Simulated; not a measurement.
# Li4O8Ga4, BLYP: a self-consistent calculation at fixed positions

Program: an electronic-structure code (development build), plane waves with its own PAW datasets. The cell is strained, with displaced atoms. It was generated, and needn't be a real material.

## Input

Lengths are in Å, energies in eV and positions fractional. Keys for the starting density, mixing and convergence are left out.

```yaml
crystal:
  lattice:
    - [5.144445, 0.040786, -0.123811]
    - [0.048134, 6.520842, -0.119884]
    - [-0.11486, -0.094239, 5.002309]
  atoms:
    - { symbol: Li, position: [0.399289, 0.135709, 0.497328] }
    - { symbol: Li, position: [0.562387, 0.855641, 0.982209] }
    - { symbol: Li, position: [0.052981, 0.623256, 0.978741] }
    - { symbol: Li, position: [0.933705, 0.358624, 0.544803] }
    - { symbol: O, position: [0.066216, 0.102466, 0.344081] }
    - { symbol: O, position: [0.918848, 0.901754, 0.894805] }
    - { symbol: O, position: [0.455403, 0.629921, 0.895991] }
    - { symbol: O, position: [0.574944, 0.406877, 0.379138] }
    - { symbol: Ga, position: [0.098324, 0.139634, 0.054899] }
    - { symbol: Ga, position: [0.922456, 0.892544, 0.504666] }
    - { symbol: Ga, position: [0.402396, 0.619717, 0.49763] }
    - { symbol: Ga, position: [0.595519, 0.399198, 0.98542] }
    - { symbol: O, position: [0.391083, 0.120722, 0.87493] }
    - { symbol: O, position: [0.618798, 0.88346, 0.409265] }
    - { symbol: O, position: [0.095456, 0.638635, 0.396428] }
    - { symbol: O, position: [0.891983, 0.372319, 0.896524] }
kpoints:
  mp_grid: { grid: [4, 3, 4], shift: [0.0, 0.0, 0.0] }
magnetization:
  spin_polarized: false
scf:
  occupations: { method: tetrahedron }
  lower_state_search: "off"
hamiltonian:
  pseudopotentials: { kind: paw }
  xc: blyp
basis:
  ecutwfc: 420
```

## Result

- Free energy: -20553.2670 eV per cell, -1284.5792 eV per atom (its zero depends on the PAW datasets)
- Valence electrons: 112
- k-points at the start of the run: 26
- Spin: not polarised

Electrons near each atom are the smooth valence density's integral over a sphere (radii in Å: Li 1.40, O 0.95, Ga 1.40). The spheres may overlap, only waves up to 11 Å⁻¹ are summed, and the values aren't ionic charges.

| Atom | Electrons |
|---|---|
| Li 1 | 3.80 |
| Li 2 | 4.50 |
| Li 3 | 3.55 |
| Li 4 | 3.70 |
| O 5 | 6.12 |
| O 6 | 5.73 |
| O 7 | 5.84 |
| O 8 | 5.79 |
| Ga 9 | 14.49 |
| Ga 10 | 13.89 |
| Ga 11 | 13.72 |
| Ga 12 | 13.90 |
| O 13 | 5.72 |
| O 14 | 5.86 |
| O 15 | 5.86 |
| O 16 | 5.94 |

Long-wave Fourier components of the smooth valence density, as the integral over the cell of the density times exp(-iG·r), in electrons:

| h k l | d, Å | Re | Im |
|---|---|---|---|
| 0 1 0 | 6.517 | -0.11 | 0.41 |
| 1 0 0 | 5.140 | 1.02 | 0.51 |
| 0 0 1 | 4.996 | 0.38 | -2.01 |
| 1 1 0 | 4.064 | 22.6 | -4.07 |
| 0 1 -1 | 4.037 | -0.54 | -20.0 |
| 1 -1 0 | 4.008 | 24.5 | 1.04 |
| 0 1 1 | 3.896 | -4.01 | -25.0 |
| 1 0 -1 | 3.669 | 2.46 | 6.05 |
| 1 0 1 | 3.502 | -3.92 | -2.57 |
| 0 2 0 | 3.259 | 6.96 | -0.95 |
| 1 1 -1 | 3.249 | -0.52 | -15.5 |
| 1 -1 -1 | 3.148 | -0.90 | -7.28 |
| 1 -1 1 | 3.106 | 2.97 | -16.7 |
| 1 1 1 | 3.064 | -3.95 | -19.0 |

This state isn't known to be the ground state.
